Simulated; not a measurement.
# N6RuSn, revPBE with spin-orbit coupling: a self-consistent calculation at fixed positions

Program: an electronic-structure code (development build), plane waves with its own PAW datasets. The cell is a known structure type with other elements put in, at an estimated volume. It was generated, and needn't be a real material.

## Input

Lengths are in Å, energies in eV and positions fractional. Keys for the starting density, mixing and convergence are left out.

```yaml
crystal:
  lattice:
    - [4.990915, 0.0, 0.0]
    - [-2.495457, 4.32226, 0.0]
    - [0.0, -2.881504, 4.448178]
  atoms:
    - { symbol: "N", position: [0.421, 0.23, 0.249] }
    - { symbol: "N", position: [0.019, 0.44, 0.249] }
    - { symbol: "N", position: [0.809, 0.828, 0.249] }
    - { symbol: "N", position: [0.579, 0.77, 0.751] }
    - { symbol: "N", position: [0.981, 0.56, 0.751] }
    - { symbol: "N", position: [0.191, 0.172, 0.751] }
    - { symbol: Ru, position: [0.5, 0.0, 0.5], spin: 2, spin_axis: [1.0, 0.0, 0.0] }
    - { symbol: Sn, position: [0.0, 0.0, 0.0] }
kpoints:
  mp_grid: { grid: [5, 5, 4], shift: [0.0, 0.5, 0.5] }
magnetization:
  noncollinear: true
  spin_orbit: true
scf:
  occupations: { method: cold, width: 0.0175 }
hamiltonian:
  pseudopotentials: { kind: paw_fr }
  xc: revpbe
basis:
  ecutwfc: 420
```

## Result

- Free energy: -14204.2144 eV per cell, -1775.5268 eV per atom (its zero depends on the PAW datasets)
- Energy extrapolated to zero smearing: -14204.2145 eV per cell
- Valence electrons: 60
- k-points at the start of the run: 50
- Spin: spinor wavefunctions
- Total spin moment of the cell: about (0.2, -0.3, -1.1) μB

Electrons near each atom are the smooth valence density's integral over a sphere (radii in Å: N 1.02, Ru 1.40, Sn 1.40). The spheres may overlap, only waves up to 11 Å⁻¹ are summed, and the values aren't ionic charges. The spin moments are the program's own, under a smooth weight round each atom that overlaps its neighbours', so an atom can show some of a neighbour's spin and they needn't add up to the total.

| Atom | Electrons | Spin moment (x, y, z), μB |
|---|---|---|
| N 1 | 4.53 | 0.06, -0.05, -0.32 |
| N 2 | 4.53 | 0.04, -0.07, -0.31 |
| N 3 | 4.53 | 0.06, -0.04, -0.32 |
| N 4 | 4.53 | 0.06, -0.05, -0.32 |
| N 5 | 4.53 | 0.04, -0.07, -0.31 |
| N 6 | 4.53 | 0.06, -0.04, -0.32 |
| Ru 7 | 14.67 | -0.17, 0.09, 0.92 |
| Sn 8 | 14.12 | 0.02, -0.02, -0.12 |

Long-wave Fourier components of the smooth valence density, as its integral over the cell times exp(-iG·r), in electrons:

| h k l | d, Å | Re | Im |
|---|---|---|---|
| 0 0 1 | 4.448 | -1.70 | 0.00 |
| 1 0 0 | 4.112 | 1.99 | 0.00 |
| 1 -1 0 | 4.112 | 1.99 | 0.00 |
| 0 1 -1 | 4.112 | 1.99 | 0.00 |
| 0 1 0 | 3.628 | 17.7 | 0.00 |
| 1 0 -1 | 3.628 | 17.7 | 0.00 |
| 1 -1 1 | 3.628 | 17.7 | 0.00 |
| 1 0 1 | 2.641 | 17.6 | 0.00 |
| 1 -1 -1 | 2.641 | 17.6 | 0.00 |
| 0 1 -2 | 2.641 | 17.6 | 0.00 |
| 1 1 -1 | 2.495 | 7.45 | 0.00 |
| 1 -2 1 | 2.495 | 7.45 | 0.00 |
| 2 -1 0 | 2.495 | 7.45 | 0.00 |
| 0 1 1 | 2.271 | -3.08 | 0.00 |

A later search on this cell and these settings reached a state 32 meV per atom lower, so the state above isn't the ground state.
